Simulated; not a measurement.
# CuC2N2Se2, PBE: a self-consistent calculation at fixed positions

Program: an electronic-structure code (development build), plane waves with its own PAW datasets. The cell is a known structure type with other elements put in, at an estimated volume. It was generated, and needn't be a real material.

## Input

Lengths are in Å, energies in eV and positions fractional. Keys for the starting density, mixing and convergence are left out.

```yaml
crystal:
  lattice:
    - [4.064107, 0.0, 0.0]
    - [1.72334, 5.383482, 0.0]
    - [0.54097, 1.146897, 6.168249]
  atoms:
    - { symbol: Cu, position: [0.0, 0.0, 0.0] }
    - { symbol: C, position: [0.22451, 0.51547, 0.78756] }
    - { symbol: C, position: [0.77549, 0.48453, 0.21244] }
    - { symbol: "N", position: [0.84415, 0.28463, 0.15861] }
    - { symbol: "N", position: [0.15585, 0.71537, 0.84139] }
    - { symbol: Se, position: [0.32667, 0.22294, 0.71543] }
    - { symbol: Se, position: [0.67333, 0.77706, 0.28457] }
kpoints:
  mp_grid: { grid: [5, 4, 3], shift: [0.0, 0.0, 0.0] }
magnetization:
  spin_polarized: false
scf:
  occupations: { method: fermi_dirac }
  lower_state_search: "off"
hamiltonian:
  pseudopotentials: { kind: paw }
  xc: pbe
basis:
  ecutwfc: 420
```

## Result

- Free energy: -18830.2456 eV per cell, -2690.0351 eV per atom (its zero depends on the PAW datasets)
- Energy extrapolated to zero smearing: -18830.1937 eV per cell
- Valence electrons: 69
- k-points at the start of the run: 31
- Spin: not polarised

Electrons near each atom are the smooth valence density's integral over a sphere (radii in Å: Cu 1.40, C 1.06, N 1.02, Se 1.40). The spheres may overlap, only waves up to 11 Å⁻¹ are summed, and the values aren't ionic charges.

| Atom | Electrons |
|---|---|
| Cu 1 | 18.63 |
| C 2 | 4.77 |
| C 3 | 4.77 |
| N 4 | 5.28 |
| N 5 | 5.28 |
| Se 6 | 15.36 |
| Se 7 | 15.36 |

Long-wave Fourier components of the smooth valence density, as its integral over the cell times exp(-iG·r), in electrons:

| h k l | d, Å | Re | Im |
|---|---|---|---|
| 0 0 1 | 6.168 | 18.0 | 0.00 |
| 0 1 0 | 5.293 | 13.4 | 0.00 |
| 0 1 1 | 4.438 | 31.1 | 0.00 |
| 1 0 0 | 3.869 | 9.75 | 0.00 |
| 0 1 -1 | 3.697 | -3.96 | 0.00 |
| 1 1 0 | 3.683 | -2.47 | 0.00 |
| 1 1 1 | 3.399 | 6.35 | 0.00 |
| 1 0 1 | 3.318 | 49.2 | 0.00 |
| 1 0 -1 | 3.239 | -9.72 | 0.00 |
| 0 0 2 | 3.084 | -12.2 | 0.00 |
| 1 1 -1 | 2.969 | 36.0 | 0.00 |
| 0 1 2 | 2.906 | 0.59 | 0.00 |
| 1 -1 0 | 2.760 | 23.4 | 0.00 |
| 0 2 0 | 2.646 | -7.04 | 0.00 |

This state isn't known to be the ground state.
